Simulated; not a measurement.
# WF2, B3LYP: a self-consistent calculation at fixed positions

Program: an electronic-structure code (development build), plane waves with its own PAW datasets. The system is an isolated atom, molecule or cluster in a periodic box.

## Input

Lengths are in Å, energies in eV and positions fractional. Keys for the starting density, mixing and convergence are left out.

```yaml
crystal:
  lattice:
    - [11.425766, 0.0, 0.0]
    - [0.0, 11.425766, 0.0]
    - [0.0, 0.0, 11.425766]
  atoms:
    - { symbol: W, position: [0.5, 0.5, 0.5] }
    - { symbol: F, position: [0.651569225, 0.5, 0.605148197] }
    - { symbol: F, position: [0.348430775, 0.5, 0.605148197] }
kpoints:
  mp_grid: { grid: [1, 1, 1], shift: [0, 0, 0] }
magnetization:
  spin_polarized: false
scf:
  occupations: { method: fermi_dirac }
hamiltonian:
  pseudopotentials: { kind: paw }
  xc: b3lyp
basis:
  ecutwfc: 420
```

## Result

- Free energy: -12012.4128 eV per cell, -4004.1376 eV per atom (its zero depends on the PAW datasets)
- Valence electrons: 28
- k-points at the start of the run: 1
- Spin: not polarised

Electrons near each atom are the smooth valence density's integral over a sphere (radii in Å: W 1.40, F 0.96). The spheres may overlap, only waves up to 11 Å⁻¹ are summed, and the values aren't ionic charges.

| Atom | Electrons |
|---|---|
| W 1 | 11.75 |
| F 2 | 6.61 |
| F 3 | 6.61 |

Long-wave Fourier components of the smooth valence density, as its integral over the cell times exp(-iG·r), in electrons:

| h k l | d, Å | Re | Im |
|---|---|---|---|
| 0 0 1 | 11.426 | -24.0 | 8.75 |
| 0 1 0 | 11.426 | -26.9 | 0.00 |
| 1 0 0 | 11.426 | -21.1 | 0.00 |
| 0 1 1 | 8.079 | 23.1 | -8.59 |
| 0 1 -1 | 8.079 | 23.1 | 8.59 |
| 1 0 1 | 8.079 | 18.5 | -4.93 |
| 1 0 -1 | 8.079 | 18.5 | 4.93 |
| 1 1 0 | 8.079 | 20.2 | 0.00 |
| 1 -1 0 | 8.079 | 20.2 | 0.00 |
| 1 1 1 | 6.597 | -17.8 | 4.85 |
| 1 1 -1 | 6.597 | -17.8 | -4.85 |
| 1 -1 1 | 6.597 | -17.8 | 4.85 |
| 1 -1 -1 | 6.597 | -17.8 | -4.85 |
| 0 0 2 | 5.713 | 14.2 | -13.0 |

A later search on this cell and these settings reached a state 23 meV per atom lower, so the state above isn't the ground state.
